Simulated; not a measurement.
# P2S2Os2, r2SCAN50: a self-consistent calculation at fixed positions

Program: an electronic-structure code (development build), plane waves with its own PAW datasets. The cell is a known structure type with other elements put in, at an estimated volume. It was generated, and needn't be a real material.

## Input

Lengths are in Å, energies in eV and positions fractional. Keys for the starting density, mixing and convergence are left out.

```yaml
crystal:
  lattice:
    - [3.614533, 0.0, 0.0]
    - [0.0, 3.614533, 0.0]
    - [0.0, 0.0, 7.565588]
  atoms:
    - { symbol: P, position: [0.0, 0.0, 0.0] }
    - { symbol: P, position: [0.5, 0.5, 0.0] }
    - { symbol: S, position: [0.5, 0.0, 0.65] }
    - { symbol: S, position: [0.0, 0.5, 0.35] }
    - { symbol: Os, position: [0.5, 0.0, 0.265] }
    - { symbol: Os, position: [0.0, 0.5, 0.735] }
kpoints:
  mp_grid: { grid: [3, 3, 2], shift: [0, 0, 0] }
magnetization:
  spin_polarized: false
scf:
  occupations: { method: fermi_dirac }
hamiltonian:
  pseudopotentials: { kind: paw }
  xc: r2scan50
basis:
  ecutwfc: 500
```

## Result

The hybrid ran on the mesh above. Its free energy and density were then corrected to a 5×5×3 mesh, by adding the change that an r2SCAN run showed between the two meshes.

- Free energy: -26099.9763 eV per cell, -4349.9960 eV per atom (its zero depends on the PAW datasets)
- Valence electrons: 54
- k-points at the start of the run: 6
- Spin: not polarised

Electrons near each atom are the smooth valence density's integral over a sphere (radii in Å: P 1.39, S 1.32, Os 1.40). The spheres may overlap, only waves up to 11 Å⁻¹ are summed, and the values aren't ionic charges.

| Atom | Electrons |
|---|---|
| P 1 | 4.52 |
| P 2 | 4.52 |
| S 3 | 5.23 |
| S 4 | 5.23 |
| Os 5 | 14.62 |
| Os 6 | 14.62 |

Long-wave Fourier components of the smooth valence density, as the integral over the cell of the density times exp(-iG·r), in electrons:

| h k l | d, Å | Re | Im |
|---|---|---|---|
| 0 0 1 | 7.566 | -0.53 | 0.00 |
| 0 0 2 | 3.783 | -18.7 | 0.00 |
| 0 1 1 | 3.261 | 0.00 | -14.9 |
| 0 1 -1 | 3.261 | 0.00 | 14.9 |
| 1 0 1 | 3.261 | 0.00 | 14.9 |
| 1 0 -1 | 3.261 | 0.00 | -14.9 |
| 0 1 2 | 2.613 | 0.00 | -0.92 |
| 0 1 -2 | 2.613 | 0.00 | 0.92 |
| 1 0 2 | 2.613 | 0.00 | 0.92 |
| 1 0 -2 | 2.613 | 0.00 | -0.92 |
| 1 1 0 | 2.556 | -16.5 | 0.00 |
| 1 -1 0 | 2.556 | -16.5 | 0.00 |
| 0 0 3 | 2.522 | 9.25 | 0.00 |
| 1 1 1 | 2.421 | 4.89 | 0.00 |

This state isn't known to be the ground state.
